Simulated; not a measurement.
# SnSrLi2Ti4, PBE: a self-consistent calculation at fixed positions

Program: an electronic-structure code (development build), plane waves with its own PAW datasets. The cell is a known structure type with other elements put in, at an estimated volume. It was generated, and needn't be a real material.

## Input

Lengths are in Å, energies in eV and positions fractional. Keys for the starting density, mixing and convergence are left out.

```yaml
crystal:
  lattice:
    - [-3.18443, 3.18443, 3.786502]
    - [3.18443, -3.18443, 3.786502]
    - [3.18443, 3.18443, -3.786502]
  atoms:
    - { symbol: Sn, position: [0.0, 0.0, 0.0] }
    - { symbol: Sr, position: [0.5, 0.5, 0.0] }
    - { symbol: Li, position: [0.25, 0.75, 0.5] }
    - { symbol: Li, position: [0.75, 0.25, 0.5] }
    - { symbol: Ti, position: [0.03526, 0.03526, 0.4132] }
    - { symbol: Ti, position: [0.96474, 0.37794, 0.0] }
    - { symbol: Ti, position: [0.62206, 0.62206, 0.5868] }
    - { symbol: Ti, position: [0.37794, 0.96474, 0.0] }
kpoints:
  mp_grid: { grid: [4, 4, 4], shift: [0.0, 0.0, 0.0] }
magnetization:
  spin_polarized: false
scf:
  occupations: { method: methfessel_paxton, width: 0.028 }
  lower_state_search: "off"
hamiltonian:
  pseudopotentials: { kind: paw }
  xc: pbe
basis:
  ecutwfc: 420
```

## Result

- Free energy: -19962.4200 eV per cell, -2495.3025 eV per atom (its zero depends on the PAW datasets)
- Energy extrapolated to zero smearing: -19962.4202 eV per cell
- Valence electrons: 78
- k-points at the start of the run: 13
- Spin: not polarised

Electrons near each atom are the smooth valence density's integral over a sphere (radii in Å: Sn 1.40, Sr 1.40, Li 1.40, Ti 1.40). The spheres may overlap, only waves up to 11 Å⁻¹ are summed, and the values aren't ionic charges.

| Atom | Electrons |
|---|---|
| Sn 1 | 13.20 |
| Sr 2 | 8.35 |
| Li 3 | 3.25 |
| Li 4 | 3.25 |
| Ti 5 | 11.00 |
| Ti 6 | 11.00 |
| Ti 7 | 11.00 |
| Ti 8 | 11.00 |

Long-wave Fourier components of the smooth valence density, as its integral over the cell times exp(-iG·r), in electrons:

| h k l | d, Å | Re | Im |
|---|---|---|---|
| 0 1 0 | 4.874 | 8.96 | 0.00 |
| 0 1 -1 | 4.874 | 8.96 | 0.00 |
| 1 0 0 | 4.874 | 8.96 | 0.00 |
| 1 0 -1 | 4.874 | 8.96 | 0.00 |
| 0 0 1 | 4.503 | 15.5 | 0.00 |
| 1 -1 0 | 4.503 | 15.5 | 0.00 |
| 1 1 -1 | 3.787 | -7.57 | 0.00 |
| 1 -1 1 | 3.184 | -8.42 | 0.00 |
| 1 -1 -1 | 3.184 | -8.42 | 0.00 |
| 0 2 -1 | 2.898 | 14.7 | 21.8 |
| 1 1 0 | 2.898 | 14.7 | -21.8 |
| 1 1 -2 | 2.898 | 14.7 | -21.8 |
| 2 0 -1 | 2.898 | 14.7 | 21.8 |
| 2 -1 -1 | 2.666 | 0.47 | 11.6 |

This state isn't known to be the ground state.
